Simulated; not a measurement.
# Ni4ZrTl, r2SCAN: a self-consistent calculation at fixed positions

Program: an electronic-structure code (development build), plane waves with its own PAW datasets. The cell is a known structure type with other elements put in, then strained and with its atoms displaced. It was generated, and needn't be a real material.

## Input

Lengths are in Å, energies in eV and positions fractional. Keys for the starting density, mixing and convergence are left out.

```yaml
crystal:
  lattice:
    - [-0.005257, 3.696361, 3.442604]
    - [3.534856, -0.050812, 3.488159]
    - [3.524103, 3.731163, -0.040059]
  atoms:
    - { symbol: Ni, position: [0.673231, 0.569016, 0.639168] }
    - { symbol: Ni, position: [0.123063, 0.728275, 0.589875] }
    - { symbol: Ni, position: [0.61975, 0.551448, 0.196864] }
    - { symbol: Ni, position: [0.651444, 0.079246, 0.647428] }
    - { symbol: Zr, position: [0.043057, 0.989127, 0.950982] }
    - { symbol: Tl, position: [0.282294, 0.228526, 0.218863] }
kpoints:
  mp_grid: { grid: [5, 4, 4], shift: [0.5, 0.0, 0.5] }
magnetization:
  spin_polarized: false
scf:
  occupations: { method: fermi_dirac }
  lower_state_search: "off"
hamiltonian:
  pseudopotentials: { kind: paw }
  xc: r2scan
basis:
  ecutwfc: 500
```

## Result

- Free energy: -39034.6136 eV per cell, -6505.7689 eV per atom (its zero depends on the PAW datasets)
- Energy extrapolated to zero smearing: -39034.5283 eV per cell
- Valence electrons: 97
- k-points at the start of the run: 40
- Spin: not polarised

Electrons near each atom are the smooth valence density's integral over a sphere (radii in Å: Ni 1.38, Zr 1.40, Tl 1.40). The spheres may overlap, only waves up to 11 Å⁻¹ are summed, and the values aren't ionic charges.

| Atom | Electrons |
|---|---|
| Ni 1 | 17.68 |
| Ni 2 | 17.95 |
| Ni 3 | 17.63 |
| Ni 4 | 17.85 |
| Zr 5 | 9.91 |
| Tl 6 | 11.48 |

Long-wave Fourier components of the smooth valence density, as its integral over the cell times exp(-iG·r), in electrons:

| h k l | d, Å | Re | Im |
|---|---|---|---|
| 0 1 0 | 4.175 | -8.02 | 10.8 |
| 0 0 1 | 4.158 | -17.8 | 11.4 |
| 1 0 0 | 4.106 | -10.5 | 15.0 |
| 1 1 1 | 4.098 | -17.8 | -7.31 |
| 1 0 1 | 3.738 | -8.79 | 0.51 |
| 0 1 1 | 3.532 | -5.84 | 1.61 |
| 1 1 0 | 3.485 | 13.3 | -2.06 |
| 0 1 -1 | 2.580 | 10.8 | -21.0 |
| 1 -1 0 | 2.573 | 10.1 | -18.6 |
| 1 1 2 | 2.562 | 10.5 | 5.84 |
| 2 1 1 | 2.519 | 11.6 | 6.57 |
| 1 2 1 | 2.482 | 2.84 | -9.61 |
| 1 0 -1 | 2.479 | 10.2 | -10.7 |
| 1 -1 1 | 2.245 | 15.2 | -14.8 |

This state isn't known to be the ground state.
